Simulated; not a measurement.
# Br8Rb2Ag2, a composed functional: a self-consistent calculation at fixed positions

Program: an electronic-structure code (development build), plane waves with its own PAW datasets. The cell is a known structure type with other elements put in, at an estimated volume, with no exact symmetry. It was generated, and needn't be a real material.

## Input

Lengths are in Å, energies in eV and positions fractional. Keys for the starting density, mixing and convergence are left out.

```yaml
crystal:
  lattice:
    - [-0.02062151, 6.01151529, 0.03765558]
    - [1.39936081, -2.97148101, 6.13877966]
    - [9.84167423, -0.03410122, 0.0513117]
  atoms:
    - { symbol: Br, position: [0.316766, 0.029048, 0.124396] }
    - { symbol: Br, position: [0.791107, 0.93579, 0.359514] }
    - { symbol: Br, position: [0.71909, 0.960362, 0.857013] }
    - { symbol: Br, position: [0.202088, 0.016747, 0.656485] }
    - { symbol: Rb, position: [0.686816, 0.47822, 0.758902] }
    - { symbol: Rb, position: [0.305888, 0.525734, 0.253145] }
    - { symbol: Br, position: [0.170497, 0.394099, 0.921025] }
    - { symbol: Br, position: [0.282562, 0.629094, 0.581873] }
    - { symbol: Br, position: [0.807747, 0.624775, 0.058802] }
    - { symbol: Br, position: [0.678295, 0.369888, 0.421611] }
    - { symbol: Ag, position: [0.006054, 0.016364, 0.995501] }
    - { symbol: Ag, position: [0.527858, 0.015921, 0.50102] }
kpoints:
  mp_grid: { grid: [4, 3, 2], shift: [0.5, 0.0, 0.0] }
magnetization:
  spin_polarized: false
scf:
  occupations: { method: gaussian, width: 0.0911 }
  lower_state_search: "off"
hamiltonian:
  pseudopotentials: { kind: paw }
  xc: { exchange: { b88: 0.73, rpbe: 0.27 }, correlation: vwn5 }
basis:
  ecutwfc: 420
```

## Result

- Free energy: -44635.3260 eV per cell, -3719.6105 eV per atom (its zero depends on the PAW datasets)
- Energy extrapolated to zero smearing: -44635.3260 eV per cell
- Valence electrons: 112
- k-points at the start of the run: 12
- Spin: not polarised

Electrons near each atom are the smooth valence density's integral over a sphere (radii in Å: Br 1.40, Rb 1.40, Ag 1.40). The spheres may overlap, only waves up to 11 Å⁻¹ are summed, and the values aren't ionic charges.

| Atom | Electrons |
|---|---|
| Br 1 | 6.29 |
| Br 2 | 6.12 |
| Br 3 | 6.40 |
| Br 4 | 6.08 |
| Rb 5 | 7.48 |
| Rb 6 | 7.48 |
| Br 7 | 6.21 |
| Br 8 | 6.16 |
| Br 9 | 6.16 |
| Br 10 | 6.33 |
| Ag 11 | 18.71 |
| Ag 12 | 18.40 |

Long-wave Fourier components of the smooth valence density, as its integral over the cell times exp(-iG·r), in electrons:

| h k l | d, Å | Re | Im |
|---|---|---|---|
| 0 0 1 | 9.589 | 1.56 | 2.36 |
| 0 1 0 | 6.150 | 25.1 | -0.77 |
| 0 1 1 | 5.805 | 1.49 | 0.45 |
| 1 0 0 | 5.428 | -3.94 | 2.38 |
| 1 -1 0 | 5.374 | 5.55 | 1.60 |
| 1 0 1 | 4.919 | 31.6 | -0.69 |
| 1 -1 -1 | 4.917 | 31.1 | -0.53 |
| 0 0 2 | 4.794 | 26.8 | 2.51 |
| 0 1 -1 | 4.716 | -1.67 | -1.03 |
| 1 0 -1 | 4.550 | 36.2 | -4.65 |
| 1 -1 1 | 4.488 | 37.2 | -0.10 |
| 0 1 2 | 4.277 | 36.7 | -4.08 |
| 1 -1 -2 | 3.784 | 10.1 | -2.62 |
| 1 0 2 | 3.767 | -11.9 | 4.04 |

This state isn't known to be the ground state.
